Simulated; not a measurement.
# O3Cu2Sr, a composed functional: a self-consistent calculation at fixed positions

Program: an electronic-structure code (development build), plane waves with its own PAW datasets. The cell is strained, with displaced atoms. It was generated, and needn't be a real material.

## Input

Lengths are in Å, energies in eV and positions fractional. Keys for the starting density, mixing and convergence are left out.

```yaml
crystal:
  lattice:
    - [3.866475, -0.105456, -0.058437]
    - [2.088323, -6.05567, -0.022198]
    - [0.051916, 0.004241, -3.485134]
  atoms:
    - { symbol: O, position: [0.495704, 0.980236, 0.011941] }
    - { symbol: Cu, position: [0.308963, 0.330747, 0.023599], spin: 1.0 }
    - { symbol: Cu, position: [0.653255, 0.675231, 0.991291], spin: -1.0 }
    - { symbol: O, position: [0.172306, 0.650363, 0.014822] }
    - { symbol: O, position: [0.848346, 0.328395, 0.984663] }
    - { symbol: Sr, position: [0.011977, 0.986079, 0.528814] }
kpoints:
  mp_grid: { grid: [5, 3, 5], shift: [0, 0, 0] }
magnetization:
  spin_polarized: true
scf:
  occupations: { method: cold, width: 0.0626 }
hamiltonian:
  pseudopotentials: { kind: paw }
  xc:
    exchange: hjs_pbesol
    correlation: pbesol
    exx: { coeff: 0.314, omega: 0.261 }
basis:
  ecutwfc: 420
```

## Result

- Free energy: -18404.6284 eV per cell, -3067.4381 eV per atom (its zero depends on the PAW datasets)
- Energy extrapolated to zero smearing: -18404.6284 eV per cell
- Valence electrons: 66
- k-points at the start of the run: 38
- Spin: collinear
- Total spin moment of the cell: about 0.0 μB

Electrons near each atom are the smooth valence density's integral over a sphere (radii in Å: O 0.95, Cu 1.40, Sr 1.40). The spheres may overlap, only waves up to 11 Å⁻¹ are summed, and the values aren't ionic charges. The spin moments are the program's own, from other spheres that don't overlap.

| Atom | Electrons | Spin moment, μB |
|---|---|---|
| O 1 | 5.74 | -0.01 |
| Cu 2 | 19.03 | 0.72 |
| Cu 3 | 19.13 | -0.72 |
| O 4 | 5.73 | -0.03 |
| O 5 | 5.73 | 0.03 |
| Sr 6 | 8.10 | 0.00 |

Long-wave Fourier components of the smooth valence density, as its integral over the cell times exp(-iG·r), in electrons:

| h k l | d, Å | Re | Im |
|---|---|---|---|
| 0 1 0 | 5.997 | -8.91 | 1.30 |
| 1 1 0 | 3.734 | -12.1 | -2.47 |
| 1 0 0 | 3.620 | -8.50 | -2.62 |
| 0 0 1 | 3.484 | 39.8 | -0.79 |
| 0 1 -1 | 3.017 | -16.4 | -1.00 |
| 0 1 1 | 3.008 | -20.1 | 1.43 |
| 0 2 0 | 2.998 | -11.0 | 2.05 |
| 1 2 0 | 2.854 | 19.2 | 0.90 |
| 1 -1 0 | 2.706 | 18.6 | 4.68 |
| 1 1 1 | 2.584 | -16.2 | -0.33 |
| 1 0 1 | 2.548 | -18.9 | -0.16 |
| 1 1 -1 | 2.512 | -21.4 | -4.06 |
| 1 0 -1 | 2.474 | -12.5 | -2.71 |
| 0 2 -1 | 2.277 | -18.0 | -0.42 |

This state isn't known to be the ground state.
